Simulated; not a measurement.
# Pb2F2Cl2Ga2Ca2N2, LDA: a self-consistent calculation at fixed positions

Program: an electronic-structure code (development build), plane waves with its own PAW datasets. The cell is a stack of two films. It was generated, and needn't be a real material.

## Input

Lengths are in Å, energies in eV and positions fractional. Keys for the starting density, mixing and convergence are left out.

```yaml
crystal:
  lattice:
    - [3.986003, -0.111232, 0.11506]
    - [0.214412, -7.484964, 0.176418]
    - [0.243452, -0.193649, 8.443322]
  atoms:
    - { symbol: Pb, position: [0.717849, 0.404921, 0.399463] }
    - { symbol: Pb, position: [0.230448, 0.998223, 0.139297] }
    - { symbol: F, position: [0.715857, 0.190427, 0.122669] }
    - { symbol: F, position: [0.244219, 0.197785, 0.400917] }
    - { symbol: Cl, position: [0.743448, 0.842625, 0.384767] }
    - { symbol: Cl, position: [0.19363, 0.535441, 0.157516] }
    - { symbol: Ga, position: [0.219631, 0.240327, 0.909791] }
    - { symbol: Ga, position: [0.733046, 0.097546, 0.692191] }
    - { symbol: Ca, position: [0.26582, 0.801728, 0.914282] }
    - { symbol: Ca, position: [0.738648, 0.522943, 0.674297] }
    - { symbol: "N", position: [0.254027, 0.515375, 0.875974] }
    - { symbol: "N", position: [0.746471, 0.851861, 0.687983] }
kpoints:
  mp_grid: { grid: [5, 3, 2], shift: [0.5, 0.0, 0.5] }
magnetization:
  spin_polarized: false
scf:
  occupations: { method: fermi_dirac, width: 0.0414 }
  lower_state_search: "off"
hamiltonian:
  pseudopotentials: { kind: paw }
  xc: lda
basis:
  ecutwfc: 420
```

## Result

- Free energy: -38586.2810 eV per cell, -3215.5234 eV per atom (its zero depends on the PAW datasets)
- Energy extrapolated to zero smearing: -38586.2801 eV per cell
- Valence electrons: 112
- k-points at the start of the run: 15
- Spin: not polarised

Electrons near each atom are the smooth valence density's integral over a sphere (radii in Å: Pb 1.40, F 0.96, Cl 1.28, Ga 1.40, Ca 1.40, N 1.02). The spheres may overlap, only waves up to 11 Å⁻¹ are summed, and the values aren't ionic charges.

| Atom | Electrons |
|---|---|
| Pb 1 | 11.87 |
| Pb 2 | 12.02 |
| F 3 | 6.62 |
| F 4 | 6.59 |
| Cl 5 | 6.08 |
| Cl 6 | 6.13 |
| Ga 7 | 11.95 |
| Ga 8 | 12.18 |
| Ca 9 | 8.76 |
| Ca 10 | 8.61 |
| N 11 | 4.60 |
| N 12 | 4.60 |

Long-wave Fourier components of the smooth valence density, as its integral over the cell times exp(-iG·r), in electrons:

| h k l | d, Å | Re | Im |
|---|---|---|---|
| 0 0 1 | 8.427 | 7.11 | 3.06 |
| 0 1 0 | 7.471 | 6.94 | -17.8 |
| 0 1 1 | 5.717 | 4.43 | -0.23 |
| 0 1 -1 | 5.472 | 11.4 | 1.31 |
| 0 0 2 | 4.213 | -5.22 | 4.14 |
| 1 0 0 | 3.977 | -0.92 | 0.04 |
| 0 1 2 | 3.741 | 0.34 | -16.6 |
| 0 2 0 | 3.735 | 2.67 | -2.47 |
| 1 0 1 | 3.676 | -5.36 | -35.0 |
| 0 1 -2 | 3.603 | -7.85 | 9.47 |
| 1 1 0 | 3.592 | 0.58 | -3.89 |
| 1 0 -1 | 3.521 | 12.2 | -31.8 |
| 0 2 1 | 3.472 | 0.85 | -8.23 |
| 1 -1 0 | 3.433 | -0.32 | -4.10 |

This state isn't known to be the ground state.
